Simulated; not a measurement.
# Yb4Pd8Si4, PBE: a self-consistent calculation at fixed positions

Program: an electronic-structure code (development build), plane waves with its own PAW datasets. The cell is a known structure type with other elements put in, then strained and with its atoms displaced. It was generated, and needn't be a real material.

## Input

Lengths are in Å, energies in eV and positions fractional. Keys for the starting density, mixing and convergence are left out.

```yaml
crystal:
  lattice:
    - [7.180455, 0.052136, -0.025097]
    - [0.050184, 6.798973, -0.096409]
    - [-0.018899, -0.075422, 5.578491]
  atoms:
    - { symbol: Yb, position: [0.038414, 0.241898, 0.642086] }
    - { symbol: Yb, position: [0.496032, 0.755062, 0.125764] }
    - { symbol: Yb, position: [0.502023, 0.250346, 0.89273] }
    - { symbol: Yb, position: [0.992463, 0.744741, 0.357857] }
    - { symbol: Pd, position: [0.186731, 0.066957, 0.074463] }
    - { symbol: Pd, position: [0.304077, 0.955348, 0.599955] }
    - { symbol: Pd, position: [0.670827, 0.42824, 0.434008] }
    - { symbol: Pd, position: [0.837673, 0.576126, 0.884077] }
    - { symbol: Pd, position: [0.790676, 0.978502, 0.93036] }
    - { symbol: Pd, position: [0.686862, 0.056997, 0.38552] }
    - { symbol: Pd, position: [0.315837, 0.541107, 0.564413] }
    - { symbol: Pd, position: [0.187677, 0.443841, 0.101534] }
    - { symbol: Si, position: [0.370508, 0.261037, 0.358658] }
    - { symbol: Si, position: [0.141388, 0.702871, 0.864959] }
    - { symbol: Si, position: [0.878422, 0.236962, 0.155059] }
    - { symbol: Si, position: [0.610248, 0.724214, 0.625546] }
kpoints:
  mp_grid: { grid: [3, 3, 3], shift: [0.5, 0.5, 0.0] }
magnetization:
  spin_polarized: false
scf:
  occupations: { method: fermi_dirac }
  lower_state_search: "off"
hamiltonian:
  pseudopotentials: { kind: paw }
  xc: pbe
basis:
  ecutwfc: 420
```

## Result

- Free energy: -113517.3819 eV per cell, -7094.8364 eV per atom (its zero depends on the PAW datasets)
- Energy extrapolated to zero smearing: -113517.0378 eV per cell
- Valence electrons: 256
- k-points at the start of the run: 14
- Spin: not polarised

Electrons near each atom are the smooth valence density's integral over a sphere (radii in Å: Yb 1.40, Pd 1.40, Si 1.40). The spheres may overlap, only waves up to 11 Å⁻¹ are summed, and the values aren't ionic charges.

| Atom | Electrons |
|---|---|
| Yb 1 | 22.17 |
| Yb 2 | 22.13 |
| Yb 3 | 22.18 |
| Yb 4 | 22.09 |
| Pd 5 | 17.53 |
| Pd 6 | 17.43 |
| Pd 7 | 17.63 |
| Pd 8 | 17.49 |
| Pd 9 | 17.53 |
| Pd 10 | 17.56 |
| Pd 11 | 17.74 |
| Pd 12 | 17.75 |
| Si 13 | 4.04 |
| Si 14 | 3.84 |
| Si 15 | 3.89 |
| Si 16 | 3.69 |

Long-wave Fourier components of the smooth valence density, as its integral over the cell times exp(-iG·r), in electrons:

| h k l | d, Å | Re | Im |
|---|---|---|---|
| 1 0 0 | 7.180 | -1.88 | -6.46 |
| 0 1 0 | 6.796 | 1.45 | -6.95 |
| 0 0 1 | 5.577 | 3.80 | -2.80 |
| 1 1 0 | 4.972 | -6.59 | 6.71 |
| 1 -1 0 | 4.900 | 3.70 | 2.39 |
| 1 0 -1 | 4.418 | -14.2 | -0.39 |
| 1 0 1 | 4.390 | -7.74 | 5.87 |
| 0 1 -1 | 4.371 | -21.4 | 0.22 |
| 0 1 1 | 4.254 | 37.0 | -2.40 |
| 1 1 -1 | 3.758 | -37.6 | 7.11 |
| 1 -1 1 | 3.710 | 21.3 | 8.26 |
| 1 1 1 | 3.666 | -13.2 | -1.02 |
| 1 -1 -1 | 3.653 | 8.89 | 1.09 |
| 2 0 0 | 3.590 | -1.83 | -9.14 |

This state isn't known to be the ground state.
